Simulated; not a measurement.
# Au3In3La3, a composed functional: a self-consistent calculation at fixed positions

Program: an electronic-structure code (development build), plane waves with its own PAW datasets. The cell is strained, with displaced atoms. It was generated, and needn't be a real material.

## Input

Lengths are in Å, energies in eV and positions fractional. Keys for the starting density, mixing and convergence are left out.

```yaml
crystal:
  lattice:
    - [7.740661, -0.006228, 0.019488]
    - [-3.875724, 6.714529, -0.013501]
    - [0.010883, -0.002422, 4.298285]
  atoms:
    - { symbol: Au, position: [0.994034, 0.000639, 0.462968] }
    - { symbol: In, position: [0.248773, 0.023479, 0.095644] }
    - { symbol: In, position: [0.777312, 0.806506, 0.005253] }
    - { symbol: In, position: [0.026997, 0.240674, 0.953726] }
    - { symbol: Au, position: [0.359146, 0.704686, 0.006921] }
    - { symbol: Au, position: [0.651394, 0.323192, 0.949884] }
    - { symbol: La, position: [0.601604, 0.986621, 0.51668] }
    - { symbol: La, position: [0.38783, 0.384705, 0.517978] }
    - { symbol: La, position: [0.013987, 0.604903, 0.5252] }
kpoints:
  mp_grid: { grid: [3, 3, 4], shift: [0.5, 0.0, 0.0] }
magnetization:
  spin_polarized: false
scf:
  occupations: { method: fermi_dirac }
  lower_state_search: "off"
hamiltonian:
  pseudopotentials: { kind: paw }
  xc: { exchange: { b88: 0.87, rpbe: 0.13 }, correlation: lda }
basis:
  ecutwfc: 420
```

## Result

- Free energy: -75870.4072 eV per cell, -8430.0452 eV per atom (its zero depends on the PAW datasets)
- Energy extrapolated to zero smearing: -75870.2920 eV per cell
- Valence electrons: 129
- k-points at the start of the run: 19
- Spin: not polarised

Electrons near each atom are the smooth valence density's integral over a sphere (radii in Å: Au 1.40, In 1.40, La 1.40). The spheres may overlap, only waves up to 11 Å⁻¹ are summed, and the values aren't ionic charges.

| Atom | Electrons |
|---|---|
| Au 1 | 18.27 |
| In 2 | 11.76 |
| In 3 | 11.72 |
| In 4 | 11.68 |
| Au 5 | 17.99 |
| Au 6 | 17.94 |
| La 7 | 8.33 |
| La 8 | 8.32 |
| La 9 | 8.23 |

Long-wave Fourier components of the smooth valence density, as its integral over the cell times exp(-iG·r), in electrons:

| h k l | d, Å | Re | Im |
|---|---|---|---|
| 0 1 0 | 6.711 | 16.0 | -1.10 |
| 1 -1 0 | 6.710 | 9.84 | 2.57 |
| 1 0 0 | 6.701 | 4.66 | -1.99 |
| 0 0 1 | 4.298 | 22.7 | 0.01 |
| 1 -2 0 | 3.876 | 34.0 | 4.08 |
| 1 1 0 | 3.871 | 22.4 | -3.74 |
| 2 -1 0 | 3.870 | 28.2 | 5.91 |
| 1 -1 1 | 3.627 | -15.2 | -4.44 |
| 1 0 1 | 3.624 | -24.4 | -2.60 |
| 0 1 -1 | 3.621 | -15.6 | 10.4 |
| 0 1 1 | 3.618 | -3.03 | -10.2 |
| 1 0 -1 | 3.612 | -8.45 | 3.11 |
| 1 -1 -1 | 3.611 | -9.31 | 7.15 |
| 0 2 0 | 3.356 | -6.07 | 6.25 |

This state isn't known to be the ground state.
